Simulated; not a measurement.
# Cs4Si2As4, PBEsol: a self-consistent calculation at fixed positions

Program: an electronic-structure code (development build), plane waves with its own PAW datasets. The cell is strained, with displaced atoms. It was generated, and needn't be a real material.

## Input

Lengths are in Å, energies in eV and positions fractional. Keys for the starting density, mixing and convergence are left out.

```yaml
crystal:
  lattice:
    - [-0.133708, -0.281146, 6.271799]
    - [7.301789, -3.972831, 3.151462]
    - [7.259571, 3.637641, -3.451888]
  atoms:
    - { symbol: Cs, position: [0.358474, 0.010678, 0.709037] }
    - { symbol: Cs, position: [0.654595, 0.981819, 0.342136] }
    - { symbol: Cs, position: [0.211184, 0.664878, 0.053142] }
    - { symbol: Cs, position: [0.840795, 0.32121, 0.9779] }
    - { symbol: Si, position: [0.27207, 0.462252, 0.528007] }
    - { symbol: Si, position: [0.721114, 0.52671, 0.478428] }
    - { symbol: As, position: [0.384164, 0.731535, 0.438465] }
    - { symbol: As, position: [0.714579, 0.210579, 0.598463] }
    - { symbol: As, position: [0.152011, 0.425174, 0.730546] }
    - { symbol: As, position: [0.820593, 0.576927, 0.236802] }
kpoints:
  mp_grid: { grid: [4, 3, 3], shift: [0.5, 0.0, 0.5] }
magnetization:
  spin_polarized: false
scf:
  occupations: { method: fermi_dirac, width: 0.0492 }
  lower_state_search: "off"
hamiltonian:
  pseudopotentials: { kind: paw }
  xc: pbesol
basis:
  ecutwfc: 420
```

## Result

- Free energy: -42840.9127 eV per cell, -4284.0913 eV per atom (its zero depends on the PAW datasets)
- Energy extrapolated to zero smearing: -42840.9127 eV per cell
- Valence electrons: 104
- k-points at the start of the run: 18
- Spin: not polarised

Electrons near each atom are the smooth valence density's integral over a sphere (radii in Å: Cs 1.40, Si 1.40, As 1.40). The spheres may overlap, only waves up to 11 Å⁻¹ are summed, and the values aren't ionic charges.

| Atom | Electrons |
|---|---|
| Cs 1 | 6.70 |
| Cs 2 | 6.69 |
| Cs 3 | 6.73 |
| Cs 4 | 6.70 |
| Si 5 | 3.51 |
| Si 6 | 4.02 |
| As 7 | 14.38 |
| As 8 | 14.04 |
| As 9 | 14.44 |
| As 10 | 14.20 |

Long-wave Fourier components of the smooth valence density, as its integral over the cell times exp(-iG·r), in electrons:

| h k l | d, Å | Re | Im |
|---|---|---|---|
| 0 1 1 | 7.269 | 23.3 | 3.05 |
| 0 1 0 | 6.659 | -21.5 | 0.32 |
| 0 0 1 | 6.397 | -22.6 | 2.43 |
| 1 0 -1 | 5.837 | 0.75 | -5.37 |
| 1 1 0 | 5.649 | -1.44 | -5.43 |
| 1 1 -1 | 4.977 | 3.74 | -0.90 |
| 1 0 0 | 4.546 | -2.46 | 4.54 |
| 0 2 1 | 4.134 | -11.0 | 3.94 |
| 1 0 -2 | 4.110 | -18.1 | 6.15 |
| 1 2 0 | 4.103 | 23.2 | 3.29 |
| 1 -1 -1 | 3.970 | 21.2 | -4.68 |
| 0 1 2 | 3.948 | -8.99 | 7.05 |
| 1 -1 -2 | 3.916 | -1.54 | 2.94 |
| 1 1 1 | 3.748 | -19.7 | 0.44 |

This state isn't known to be the ground state.
